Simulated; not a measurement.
# Pb6Si, a composed functional: a self-consistent calculation at fixed positions

Program: an electronic-structure code (development build), plane waves with its own PAW datasets. The cell is a known structure type with other elements put in, at an estimated volume. It was generated, and needn't be a real material.

## Input

Lengths are in Å, energies in eV and positions fractional. Keys for the starting density, mixing and convergence are left out.

```yaml
crystal:
  lattice:
    - [6.494654, 0.0, 0.0]
    - [0.0, 6.494654, 0.0]
    - [0.0, 0.0, 6.494654]
  atoms:
    - { symbol: Pb, position: [0.21, 0.5, 0.5] }
    - { symbol: Pb, position: [0.5, 0.21, 0.5] }
    - { symbol: Pb, position: [0.79, 0.5, 0.5] }
    - { symbol: Pb, position: [0.5, 0.79, 0.5] }
    - { symbol: Pb, position: [0.5, 0.5, 0.21] }
    - { symbol: Pb, position: [0.5, 0.5, 0.79] }
    - { symbol: Si, position: [0.0, 0.0, 0.0] }
kpoints:
  mp_grid: { grid: [3, 3, 3], shift: [0.5, 0.5, 0.5] }
magnetization:
  spin_polarized: false
scf:
  occupations: { method: fermi_dirac }
  lower_state_search: "off"
hamiltonian:
  pseudopotentials: { kind: paw }
  xc: { exchange: { rpw86: 0.21, slater: 0.79 }, correlation: pbe }
basis:
  ecutwfc: 420
```

## Result

- Free energy: -70233.9794 eV per cell, -10033.4256 eV per atom (its zero depends on the PAW datasets)
- Energy extrapolated to zero smearing: -70233.8554 eV per cell
- Valence electrons: 88
- k-points at the start of the run: 4
- Spin: not polarised

Electrons near each atom are the smooth valence density's integral over a sphere (radii in Å: Pb 1.40, Si 1.40). The spheres may overlap, only waves up to 11 Å⁻¹ are summed, and the values aren't ionic charges.

| Atom | Electrons |
|---|---|
| Pb 1 | 12.46 |
| Pb 2 | 12.46 |
| Pb 3 | 12.46 |
| Pb 4 | 12.46 |
| Pb 5 | 12.46 |
| Pb 6 | 12.46 |
| Si 7 | 2.50 |

Long-wave Fourier components of the smooth valence density, as its integral over the cell times exp(-iG·r), in electrons:

| h k l | d, Å | Re | Im |
|---|---|---|---|
| 0 0 1 | 6.495 | -38.8 | 0.00 |
| 0 1 0 | 6.495 | -38.8 | 0.00 |
| 1 0 0 | 6.495 | -38.8 | 0.00 |
| 0 1 1 | 4.592 | 12.7 | 0.00 |
| 0 1 -1 | 4.592 | 12.7 | 0.00 |
| 1 0 1 | 4.592 | 12.7 | 0.00 |
| 1 0 -1 | 4.592 | 12.7 | 0.00 |
| 1 1 0 | 4.592 | 12.7 | 0.00 |
| 1 -1 0 | 4.592 | 12.7 | 0.00 |
| 1 1 1 | 3.750 | 15.0 | 0.00 |
| 1 1 -1 | 3.750 | 15.0 | 0.00 |
| 1 -1 1 | 3.750 | 15.0 | 0.00 |
| 1 -1 -1 | 3.750 | 15.0 | 0.00 |
| 0 0 2 | 3.247 | 19.3 | 0.00 |

This state isn't known to be the ground state.
